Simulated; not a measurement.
# Pd4Yb2Ge4, PBE +U: a self-consistent calculation at fixed positions

Program: an electronic-structure code (development build), plane waves with its own PAW datasets. The cell is a known structure type with other elements put in, at an estimated volume. It was generated, and needn't be a real material.

## Input

Lengths are in Å, energies in eV and positions fractional. Keys for the starting density, mixing and convergence are left out.

```yaml
crystal:
  lattice:
    - [4.21118608, 4.21118608, 0.0]
    - [6.31677912, 2.10559304, -5.07298563]
    - [2.10559304, 6.31677912, -5.07298563]
  atoms:
    - { symbol: Pd, position: [0.25, 0.0, 0.5] }
    - { symbol: Pd, position: [0.75, 0.5, 0.0] }
    - { symbol: Pd, position: [0.25, 0.5, 0.0] }
    - { symbol: Pd, position: [0.75, 0.0, 0.5] }
    - { symbol: Yb, position: [0.0, 0.0, 0.0] }
    - { symbol: Yb, position: [0.5, 0.5, 0.5] }
    - { symbol: Ge, position: [0.25, 0.125, 0.125] }
    - { symbol: Ge, position: [0.75, 0.625, 0.625] }
    - { symbol: Ge, position: [0.25, 0.375, 0.375] }
    - { symbol: Ge, position: [0.75, 0.875, 0.875] }
kpoints:
  mp_grid: { grid: [5, 4, 4], shift: [0.0, 0.5, 0.5] }
magnetization:
  spin_polarized: true
scf:
  occupations: { method: fermi_dirac, width: 0.0622 }
hamiltonian:
  pseudopotentials: { kind: paw }
  xc: pbe
  hubbard:
    projectors: all-electron-ortho-atomic
    sites:
      - { species: Pd, l: d, u_eff: 2.31 }
      - { species: Yb, l: f, u_eff: 4.79 }
basis:
  ecutwfc: 420
```

## Result

- Free energy: -72664.4151 eV per cell, -7266.4415 eV per atom (its zero depends on the PAW datasets)
- Energy extrapolated to zero smearing: -72664.3799 eV per cell
- Valence electrons: 176
- k-points at the start of the run: 26
- Spin: collinear, with every site's spin moment under 0.01 μB

Electrons near each atom are the smooth valence density's integral over a sphere (radii in Å: Pd 1.40, Yb 1.40, Ge 1.40). The spheres may overlap, only waves up to 11 Å⁻¹ are summed, and the values aren't ionic charges.

| Atom | Electrons |
|---|---|
| Pd 1 | 17.63 |
| Pd 2 | 17.63 |
| Pd 3 | 17.63 |
| Pd 4 | 17.63 |
| Yb 5 | 22.13 |
| Yb 6 | 22.13 |
| Ge 7 | 13.30 |
| Ge 8 | 13.30 |
| Ge 9 | 13.30 |
| Ge 10 | 13.30 |

Long-wave Fourier components of the smooth valence density, as its integral over the cell times exp(-iG·r), in electrons:

| h k l | d, Å | Re | Im |
|---|---|---|---|
| 0 1 1 | 5.073 | -20.2 | 0.00 |
| 1 2 1 | 3.889 | 6.47 | 0.00 |
| 1 0 1 | 3.889 | 6.47 | 0.00 |
| 1 1 0 | 3.889 | 6.47 | 0.00 |
| 1 1 2 | 3.889 | 6.47 | 0.00 |
| 0 1 -1 | 2.978 | 24.8 | 0.00 |
| 2 2 2 | 2.978 | 24.8 | 0.00 |
| 1 0 -1 | 2.637 | 55.6 | 0.00 |
| 1 2 3 | 2.637 | 55.6 | 0.00 |
| 1 3 2 | 2.637 | 55.6 | 0.00 |
| 1 -1 0 | 2.637 | 55.6 | 0.00 |
| 0 0 2 | 2.568 | 70.5 | 0.00 |
| 0 2 0 | 2.568 | 70.5 | 0.00 |
| 2 1 1 | 2.568 | 70.5 | 0.00 |

This state isn't known to be the ground state.
